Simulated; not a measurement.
# S2Pt3Br, a composed functional: a self-consistent calculation at fixed positions

Program: an electronic-structure code (development build), plane waves with its own PAW datasets. The cell is a known structure type with other elements put in, then strained and with its atoms displaced. It was generated, and needn't be a real material.

## Input

Lengths are in Å, energies in eV and positions fractional. Keys for the starting density, mixing and convergence are left out.

```yaml
crystal:
  lattice:
    - [5.8707, -0.014989, -0.048928]
    - [-2.948331, 5.107687, 0.033325]
    - [-0.040141, 0.008394, 4.807458]
  atoms:
    - { symbol: S, position: [0.622446, 0.275202, 0.329512] }
    - { symbol: S, position: [0.294052, 0.642279, 0.732649] }
    - { symbol: Pt, position: [0.551332, 0.02015, 0.01394] }
    - { symbol: Pt, position: [0.000959, 0.470584, 0.037694] }
    - { symbol: Pt, position: [0.537974, 0.554161, 0.021875] }
    - { symbol: Br, position: [0.980277, 0.93706, 0.435287] }
kpoints:
  mp_grid: { grid: [4, 4, 4], shift: [0.0, 0.0, 0.5] }
magnetization:
  spin_polarized: false
scf:
  occupations: { method: fermi_dirac }
  lower_state_search: "off"
hamiltonian:
  pseudopotentials: { kind: paw }
  xc: { exchange: rpw86, correlation: pbe }
basis:
  ecutwfc: 420
```

## Result

- Free energy: -42452.5784 eV per cell, -7075.4297 eV per atom (its zero depends on the PAW datasets)
- Energy extrapolated to zero smearing: -42452.5063 eV per cell
- Valence electrons: 73
- k-points at the start of the run: 32
- Spin: not polarised

Electrons near each atom are the smooth valence density's integral over a sphere (radii in Å: S 1.32, Pt 1.40, Br 1.40). The spheres may overlap, only waves up to 11 Å⁻¹ are summed, and the values aren't ionic charges.

| Atom | Electrons |
|---|---|
| S 1 | 5.75 |
| S 2 | 5.77 |
| Pt 3 | 17.18 |
| Pt 4 | 17.07 |
| Pt 5 | 16.90 |
| Br 6 | 5.88 |

Long-wave Fourier components of the smooth valence density, as its integral over the cell times exp(-iG·r), in electrons:

| h k l | d, Å | Re | Im |
|---|---|---|---|
| 0 1 0 | 5.100 | -12.5 | 1.39 |
| 1 -1 0 | 5.099 | -14.4 | 5.82 |
| 1 0 0 | 5.077 | -12.8 | 7.55 |
| 0 0 1 | 4.807 | 35.9 | -8.10 |
| 1 -1 -1 | 3.526 | -9.50 | 7.15 |
| 1 0 -1 | 3.513 | -19.3 | 5.96 |
| 0 1 1 | 3.504 | -18.3 | 0.60 |
| 0 1 -1 | 3.492 | -8.87 | -0.18 |
| 1 -1 1 | 3.470 | -17.7 | 8.28 |
| 1 0 1 | 3.469 | -7.69 | 5.02 |
| 1 -2 0 | 2.949 | -3.47 | -10.7 |
| 1 1 0 | 2.936 | -4.50 | 0.76 |
| 2 -1 0 | 2.935 | -4.35 | -0.89 |
| 0 2 0 | 2.550 | 23.6 | -4.58 |

This state isn't known to be the ground state.
